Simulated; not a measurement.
# CoMn, PBE: a self-consistent calculation at fixed positions

Program: an electronic-structure code (development build), plane waves with its own PAW datasets. The cell is a known structure type with other elements put in, at an estimated volume. It was generated, and needn't be a real material.

## Input

Lengths are in Å, energies in eV and positions fractional. Keys for the starting density, mixing and convergence are left out.

```yaml
crystal:
  lattice:
    - [2.8914565, 0.0, 0.0]
    - [0.0, 2.8914565, 0.0]
    - [0.0, 0.0, 2.8914565]
  atoms:
    - { symbol: Co, position: [0.0, 0.0, 0.0], spin: 1.94, spin_axis: [0.0, 0.0, 1.0] }
    - { symbol: Mn, position: [0.5, 0.5, 0.5], spin: 2.91, spin_axis: [0.95793, 0.0, 0.28701] }
kpoints:
  mp_grid: { grid: [6, 6, 6], shift: [0.5, 0.5, 0.5] }
magnetization:
  noncollinear: true
  spin_orbit: false
scf:
  occupations: { method: gaussian, width: 0.2858 }
hamiltonian:
  pseudopotentials: { kind: paw }
  xc: pbe
basis:
  ecutwfc: 420
```

## Result

The moments were held by a constraint that the input above leaves out: spin_locking {"lock_directions": true}.

- Free energy: -9024.8563 eV per cell, -4512.4281 eV per atom (its zero depends on the PAW datasets)
- Energy extrapolated to zero smearing: -9024.8175 eV per cell
- Valence electrons: 32
- k-points at the start of the run: 10
- Spin: spinor wavefunctions
- Total spin moment of the cell: about (3.0, 0.0, 2.1) μB

Electrons near each atom are the smooth valence density's integral over a sphere (radii in Å: Co 1.39, Mn 1.40). The spheres may overlap, only waves up to 11 Å⁻¹ are summed, and the values aren't ionic charges. The spin moments are the program's own, under a smooth weight round each atom that overlaps its neighbours', so an atom can show some of a neighbour's spin and they needn't add up to the total.

| Atom | Electrons | Spin moment (x, y, z), μB |
|---|---|---|
| Co 1 | 16.79 | 0.09, 0.00, 1.22 |
| Mn 2 | 14.60 | 2.77, 0.00, 0.83 |

Long-wave Fourier components of the smooth valence density, as its integral over the cell times exp(-iG·r), in electrons:

| h k l | d, Å | Re | Im |
|---|---|---|---|
| 0 0 1 | 2.892 | 2.21 | 0.00 |
| 0 1 0 | 2.892 | 2.21 | 0.00 |
| 1 0 0 | 2.892 | 2.21 | 0.00 |
| 0 1 1 | 2.045 | 17.3 | 0.00 |
| 0 1 -1 | 2.045 | 17.3 | 0.00 |
| 1 0 1 | 2.045 | 17.3 | 0.00 |
| 1 0 -1 | 2.045 | 17.3 | 0.00 |
| 1 1 0 | 2.045 | 17.3 | 0.00 |
| 1 -1 0 | 2.045 | 17.3 | 0.00 |
| 1 1 1 | 1.669 | 1.92 | 0.00 |
| 1 1 -1 | 1.669 | 1.92 | 0.00 |
| 1 -1 1 | 1.669 | 1.92 | 0.00 |
| 1 -1 -1 | 1.669 | 1.92 | 0.00 |
| 0 0 2 | 1.446 | 11.6 | 0.00 |
